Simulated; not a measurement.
# Nb2I2, HSE06: a self-consistent calculation at fixed positions

Program: an electronic-structure code (development build), plane waves with its own PAW datasets. The cell is a known structure type with other elements put in, at an estimated volume. It was generated, and needn't be a real material.

## Input

Lengths are in Å, energies in eV and positions fractional. Keys for the starting density, mixing and convergence are left out.

```yaml
crystal:
  lattice:
    - [4.282399, 0.0, 0.0]
    - [2.141199, -6.053456, 0.0]
    - [0.0, 0.0, -4.910234]
  atoms:
    - { symbol: Nb, position: [0.392, 0.216, 0.75] }
    - { symbol: Nb, position: [0.608, 0.784, 0.25] }
    - { symbol: I, position: [0.133, 0.734, 0.75] }
    - { symbol: I, position: [0.867, 0.266, 0.25] }
kpoints:
  mp_grid: { grid: [3, 2, 3], shift: [0, 0, 0] }
magnetization:
  spin_polarized: false
scf:
  occupations: { method: cold, width: 0.0394 }
hamiltonian:
  pseudopotentials: { kind: paw }
  xc: hse06
basis:
  ecutwfc: 420
```

## Result

The hybrid ran on the mesh above. Its free energy and density were then corrected to a 5×3×4 mesh, by adding the change that a PBE run showed between the two meshes.

- Free energy: -24137.3271 eV per cell, -6034.3318 eV per atom (its zero depends on the PAW datasets)
- Valence electrons: 60
- k-points at the start of the run: 8
- Spin: not polarised

Electrons near each atom are the smooth valence density's integral over a sphere (radii in Å: Nb 1.40, I 1.40). The spheres may overlap, only waves up to 11 Å⁻¹ are summed, and the values aren't ionic charges.

| Atom | Electrons |
|---|---|
| Nb 1 | 10.88 |
| Nb 2 | 10.88 |
| I 3 | 15.02 |
| I 4 | 15.02 |

Long-wave Fourier components of the smooth valence density, as its integral over the cell times exp(-iG·r), in electrons:

| h k l | d, Å | Re | Im |
|---|---|---|---|
| 0 1 0 | 6.053 | 1.68 | 0.00 |
| 1 1 0 | 4.037 | 3.08 | 0.00 |
| 1 0 0 | 4.037 | 2.95 | 0.00 |
| 0 1 1 | 3.813 | -7.49 | 0.00 |
| 0 1 -1 | 3.813 | 7.49 | 0.00 |
| 1 1 1 | 3.119 | -24.1 | 0.00 |
| 1 1 -1 | 3.119 | 24.1 | 0.00 |
| 1 0 1 | 3.119 | 24.1 | 0.00 |
| 1 0 -1 | 3.119 | -24.1 | 0.00 |
| 0 2 0 | 3.027 | -31.9 | 0.00 |
| 1 2 0 | 2.937 | -10.3 | 0.00 |
| 1 -1 0 | 2.937 | -10.1 | 0.00 |
| 0 2 1 | 2.577 | 8.10 | 0.00 |
| 0 2 -1 | 2.577 | -8.10 | 0.00 |

This state isn't known to be the ground state.
